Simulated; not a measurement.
# Sb4Pd2Nd2, PBE: a self-consistent calculation at fixed positions

Program: an electronic-structure code (development build), plane waves with its own PAW datasets. The cell is disordered. It was generated, and needn't be a real material.

## Input

Lengths are in Å, energies in eV and positions fractional. Keys for the starting density, mixing and convergence are left out.

```yaml
crystal:
  lattice:
    - [5.429416, -0.717076, -0.585682]
    - [0.204797, 5.649223, -0.480795]
    - [0.928249, 0.16696, 6.328439]
  atoms:
    - { symbol: Sb, position: [0.702063, 0.214957, 0.723399] }
    - { symbol: Sb, position: [0.750727, 0.755882, 0.556941] }
    - { symbol: Pd, position: [0.257086, 0.12426, 0.961839] }
    - { symbol: Pd, position: [0.211006, 0.690573, 0.752768] }
    - { symbol: Nd, position: [0.149834, 0.555549, 0.256333] }
    - { symbol: Nd, position: [0.681903, 0.818108, 0.040051] }
    - { symbol: Sb, position: [0.634437, 0.355796, 0.302032] }
    - { symbol: Sb, position: [0.32881, 0.027334, 0.472038] }
kpoints:
  mp_grid: { grid: [4, 3, 3], shift: [0.0, 0.0, 0.0] }
magnetization:
  spin_polarized: false
scf:
  occupations: { method: fermi_dirac }
  lower_state_search: "off"
hamiltonian:
  pseudopotentials: { kind: paw }
  xc: pbe
basis:
  ecutwfc: 420
```

## Result

- Free energy: -54542.9717 eV per cell, -6817.8715 eV per atom (its zero depends on the PAW datasets)
- Energy extrapolated to zero smearing: -54542.3629 eV per cell
- Valence electrons: 124
- k-points at the start of the run: 19
- Spin: not polarised

Electrons near each atom are the smooth valence density's integral over a sphere (radii in Å: Sb 1.40, Pd 1.40, Nd 1.40). The spheres may overlap, only waves up to 11 Å⁻¹ are summed, and the values aren't ionic charges.

| Atom | Electrons |
|---|---|
| Sb 1 | 13.18 |
| Sb 2 | 13.26 |
| Pd 3 | 17.14 |
| Pd 4 | 17.20 |
| Nd 5 | 11.64 |
| Nd 6 | 11.58 |
| Sb 7 | 13.39 |
| Sb 8 | 13.26 |

Long-wave Fourier components of the smooth valence density, as its integral over the cell times exp(-iG·r), in electrons:

| h k l | d, Å | Re | Im |
|---|---|---|---|
| 0 0 1 | 6.387 | -4.67 | 8.57 |
| 0 1 0 | 5.646 | 7.59 | 5.50 |
| 1 0 0 | 5.485 | -12.8 | -7.12 |
| 0 1 -1 | 4.339 | 12.2 | -17.8 |
| 1 0 1 | 4.225 | 7.38 | -7.43 |
| 0 1 1 | 4.129 | -3.14 | 6.23 |
| 1 -1 0 | 4.109 | -11.5 | -18.7 |
| 1 0 -1 | 4.101 | -0.26 | -14.5 |
| 1 1 0 | 3.780 | -6.91 | 4.73 |
| 1 -1 1 | 3.552 | 5.63 | -1.18 |
| 1 -1 -1 | 3.367 | 13.0 | 17.6 |
| 1 1 -1 | 3.271 | -1.51 | -10.9 |
| 1 1 1 | 3.235 | -9.19 | 6.11 |
| 0 0 2 | 3.193 | -2.84 | 3.05 |

This state isn't known to be the ground state.
